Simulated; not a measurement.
# YbIn5Co, PBE: a self-consistent calculation at fixed positions

Program: an electronic-structure code (development build), plane waves with its own PAW datasets. The cell matches entry 1536992 of the Crystallography Open Database, at 0.984 times its volume per atom.

## Input

Lengths are in Å, energies in eV and positions fractional. Keys for the starting density, mixing and convergence are left out.

```yaml
crystal:
  lattice:
    - [4.53460069, 0.0, 0.0]
    - [0.0, 4.53460069, 0.0]
    - [0.0, 0.0, 7.39321934]
  atoms:
    - { symbol: Yb, position: [0.0, 0.0, 0.0] }
    - { symbol: In, position: [0.5, 0.5, 0.0] }
    - { symbol: In, position: [0.5, 0.0, 0.30469] }
    - { symbol: In, position: [0.0, 0.5, 0.30469] }
    - { symbol: In, position: [0.5, 0.0, 0.69531] }
    - { symbol: In, position: [0.0, 0.5, 0.69531] }
    - { symbol: Co, position: [0.0, 0.0, 0.5] }
kpoints:
  mp_grid: { grid: [4, 4, 3], shift: [0.0, 0.0, 0.5] }
magnetization:
  spin_polarized: true
scf:
  occupations: { method: fermi_dirac }
hamiltonian:
  pseudopotentials: { kind: paw }
  xc: pbe
basis:
  ecutwfc: 420
```

## Result

- Free energy: -46911.7991 eV per cell, -6701.6856 eV per atom (its zero depends on the PAW datasets)
- Energy extrapolated to zero smearing: -46911.7229 eV per cell
- Valence electrons: 106
- k-points at the start of the run: 12
- Spin: collinear, with every site's spin moment under 0.01 μB

Electrons near each atom are the smooth valence density's integral over a sphere (radii in Å: Yb 1.40, In 1.40, Co 1.39). The spheres may overlap, only waves up to 11 Å⁻¹ are summed, and the values aren't ionic charges.

| Atom | Electrons |
|---|---|
| Yb 1 | 22.11 |
| In 2 | 11.52 |
| In 3 | 11.57 |
| In 4 | 11.57 |
| In 5 | 11.57 |
| In 6 | 11.57 |
| Co 7 | 16.67 |

Long-wave Fourier components of the smooth valence density, as its integral over the cell times exp(-iG·r), in electrons:

| h k l | d, Å | Re | Im |
|---|---|---|---|
| 0 0 1 | 7.393 | 2.04 | 0.00 |
| 0 1 0 | 4.535 | 24.7 | 0.00 |
| 1 0 0 | 4.535 | 24.7 | 0.00 |
| 0 1 1 | 3.865 | -4.62 | 0.00 |
| 0 1 -1 | 3.865 | -4.62 | 0.00 |
| 1 0 1 | 3.865 | -4.62 | 0.00 |
| 1 0 -1 | 3.865 | -4.62 | 0.00 |
| 0 0 2 | 3.697 | 13.7 | 0.00 |
| 1 1 0 | 3.206 | 6.08 | 0.00 |
| 1 -1 0 | 3.206 | 6.08 | 0.00 |
| 1 1 1 | 2.942 | 21.1 | 0.00 |
| 1 1 -1 | 2.942 | 21.1 | 0.00 |
| 1 -1 1 | 2.942 | 21.1 | 0.00 |
| 1 -1 -1 | 2.942 | 21.1 | 0.00 |

This state isn't known to be the ground state.
